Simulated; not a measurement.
# Ti4Cd4Sb6, a composed functional: a self-consistent calculation at fixed positions

Program: an electronic-structure code (development build), plane waves with its own PAW datasets. The cell is a known structure type with other elements put in, at an estimated volume. It was generated, and needn't be a real material.

## Input

Lengths are in Å, energies in eV and positions fractional. Keys for the starting density, mixing and convergence are left out.

```yaml
crystal:
  lattice:
    - [0.0, 4.47238581, 0.0]
    - [8.37772743, -2.23619341, 0.0]
    - [-0.94311566, 2.23619341, -9.95723806]
  atoms:
    - { symbol: Ti, position: [0.26447, 0.86579, 0.33685] }
    - { symbol: Ti, position: [0.73553, 0.13421, 0.66315] }
    - { symbol: Ti, position: [0.39784, 0.74057, 0.94489] }
    - { symbol: Ti, position: [0.60216, 0.25943, 0.05511] }
    - { symbol: Cd, position: [0.04105, 0.77106, 0.68896] }
    - { symbol: Cd, position: [0.95895, 0.22894, 0.31104] }
    - { symbol: Cd, position: [0.40899, 0.47165, 0.65367] }
    - { symbol: Cd, position: [0.59101, 0.52835, 0.34633] }
    - { symbol: Sb, position: [0.08039, 0.03557, 0.87479] }
    - { symbol: Sb, position: [0.91961, 0.96443, 0.12521] }
    - { symbol: Sb, position: [0.15526, 0.5065, 0.19598] }
    - { symbol: Sb, position: [0.84474, 0.4935, 0.80402] }
    - { symbol: Sb, position: [0.38686, 0.23175, 0.45803] }
    - { symbol: Sb, position: [0.61314, 0.76825, 0.54197] }
kpoints:
  mp_grid: { grid: [4, 2, 2], shift: [0.5, 0.0, 0.0] }
magnetization:
  spin_polarized: false
scf:
  occupations: { method: cold, width: 0.2781 }
  lower_state_search: "off"
hamiltonian:
  pseudopotentials: { kind: paw }
  xc: { exchange: { pbe: 0.22, b88: 0.78 }, correlation: lyp }
basis:
  ecutwfc: 420
```

## Result

- Free energy: -82055.6922 eV per cell, -5861.1209 eV per atom (its zero depends on the PAW datasets)
- Energy extrapolated to zero smearing: -82055.6136 eV per cell
- Valence electrons: 218
- k-points at the start of the run: 8
- Spin: not polarised

Electrons near each atom are the smooth valence density's integral over a sphere (radii in Å: Ti 1.40, Cd 1.40, Sb 1.40). The spheres may overlap, only waves up to 11 Å⁻¹ are summed, and the values aren't ionic charges.

| Atom | Electrons |
|---|---|
| Ti 1 | 10.46 |
| Ti 2 | 10.46 |
| Ti 3 | 10.43 |
| Ti 4 | 10.43 |
| Cd 5 | 18.97 |
| Cd 6 | 18.97 |
| Cd 7 | 18.96 |
| Cd 8 | 18.96 |
| Sb 9 | 13.21 |
| Sb 10 | 13.21 |
| Sb 11 | 13.26 |
| Sb 12 | 13.26 |
| Sb 13 | 13.34 |
| Sb 14 | 13.34 |

Long-wave Fourier components of the smooth valence density, as its integral over the cell times exp(-iG·r), in electrons:

| h k l | d, Å | Re | Im |
|---|---|---|---|
| 0 0 1 | 9.957 | -24.5 | 0.00 |
| 0 1 0 | 8.340 | -16.2 | 0.00 |
| 0 1 -1 | 6.713 | 40.0 | 0.00 |
| 0 1 1 | 6.116 | -6.78 | 0.00 |
| 0 0 2 | 4.979 | -28.6 | 0.00 |
| 0 1 -2 | 4.464 | 11.4 | 0.00 |
| 1 0 0 | 4.243 | 3.22 | 0.00 |
| 1 -1 1 | 4.243 | 3.22 | 0.00 |
| 1 0 1 | 4.200 | 22.0 | 0.00 |
| 1 -1 0 | 4.200 | 22.0 | 0.00 |
| 0 2 0 | 4.170 | -0.15 | 0.00 |
| 0 1 2 | 4.108 | 31.2 | 0.00 |
| 0 2 -1 | 3.983 | 18.3 | 0.00 |
| 0 2 1 | 3.723 | 22.3 | 0.00 |

This state isn't known to be the ground state.
